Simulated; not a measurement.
# C4Mo8, r2SCAN: a self-consistent calculation at fixed positions

Program: an electronic-structure code (development build), plane waves with its own PAW datasets. The cell is disordered. It was generated, and needn't be a real material.

## Input

Lengths are in Å, energies in eV and positions fractional. Keys for the starting density, mixing and convergence are left out.

```yaml
crystal:
  lattice:
    - [4.659054, -0.192429, 0.511998]
    - [0.159718, 5.859721, -0.166824]
    - [0.207931, 0.475023, 5.830581]
  atoms:
    - { symbol: C, position: [0.335325, 0.827268, 0.110643] }
    - { symbol: C, position: [0.122014, 0.590318, 0.056894] }
    - { symbol: C, position: [0.36596, 0.46352, 0.755476] }
    - { symbol: C, position: [0.134871, 0.912883, 0.406253] }
    - { symbol: Mo, position: [0.703377, 0.968997, 0.805109] }
    - { symbol: Mo, position: [0.785333, 0.798349, 0.228475] }
    - { symbol: Mo, position: [0.818408, 0.539814, 0.717322] }
    - { symbol: Mo, position: [0.551087, 0.32337, 0.085814] }
    - { symbol: Mo, position: [0.218269, 0.828046, 0.757099] }
    - { symbol: Mo, position: [0.304399, 0.570952, 0.406498] }
    - { symbol: Mo, position: [0.079317, 0.214065, 0.950233] }
    - { symbol: Mo, position: [0.898667, 0.258786, 0.389336] }
kpoints:
  mp_grid: { grid: [4, 3, 3], shift: [0.5, 0.0, 0.0] }
magnetization:
  spin_polarized: false
scf:
  occupations: { method: fermi_dirac }
  lower_state_search: "off"
hamiltonian:
  pseudopotentials: { kind: paw }
  xc: r2scan
basis:
  ecutwfc: 500
```

## Result

- Free energy: -40734.4958 eV per cell, -3394.5413 eV per atom (its zero depends on the PAW datasets)
- Energy extrapolated to zero smearing: -40734.3575 eV per cell
- Valence electrons: 128
- k-points at the start of the run: 18
- Spin: not polarised

Electrons near each atom are the smooth valence density's integral over a sphere (radii in Å: C 1.06, Mo 1.40). The spheres may overlap, only waves up to 11 Å⁻¹ are summed, and the values aren't ionic charges.

| Atom | Electrons |
|---|---|
| C 1 | 3.78 |
| C 2 | 3.85 |
| C 3 | 3.86 |
| C 4 | 3.75 |
| Mo 5 | 13.04 |
| Mo 6 | 12.78 |
| Mo 7 | 13.06 |
| Mo 8 | 13.00 |
| Mo 9 | 13.39 |
| Mo 10 | 13.18 |
| Mo 11 | 13.20 |
| Mo 12 | 12.80 |

Long-wave Fourier components of the smooth valence density, as its integral over the cell times exp(-iG·r), in electrons:

| h k l | d, Å | Re | Im |
|---|---|---|---|
| 0 1 0 | 5.854 | -6.37 | 3.89 |
| 0 0 1 | 5.786 | 9.24 | 4.38 |
| 1 0 0 | 4.643 | 10.8 | 4.92 |
| 0 1 1 | 4.237 | 3.23 | -3.43 |
| 0 1 -1 | 4.003 | 14.0 | -14.2 |
| 1 0 1 | 3.901 | -3.44 | 4.25 |
| 1 -1 0 | 3.683 | -2.56 | 8.57 |
| 1 1 0 | 3.594 | 11.0 | 1.24 |
| 1 0 -1 | 3.394 | -6.40 | -0.70 |
| 1 1 1 | 3.273 | -0.77 | -0.84 |
| 1 -1 1 | 3.221 | 13.6 | -13.4 |
| 1 -1 -1 | 3.004 | 1.11 | 1.64 |
| 0 2 0 | 2.927 | -8.23 | 10.3 |
| 0 0 2 | 2.893 | -12.6 | 11.2 |

This state isn't known to be the ground state.
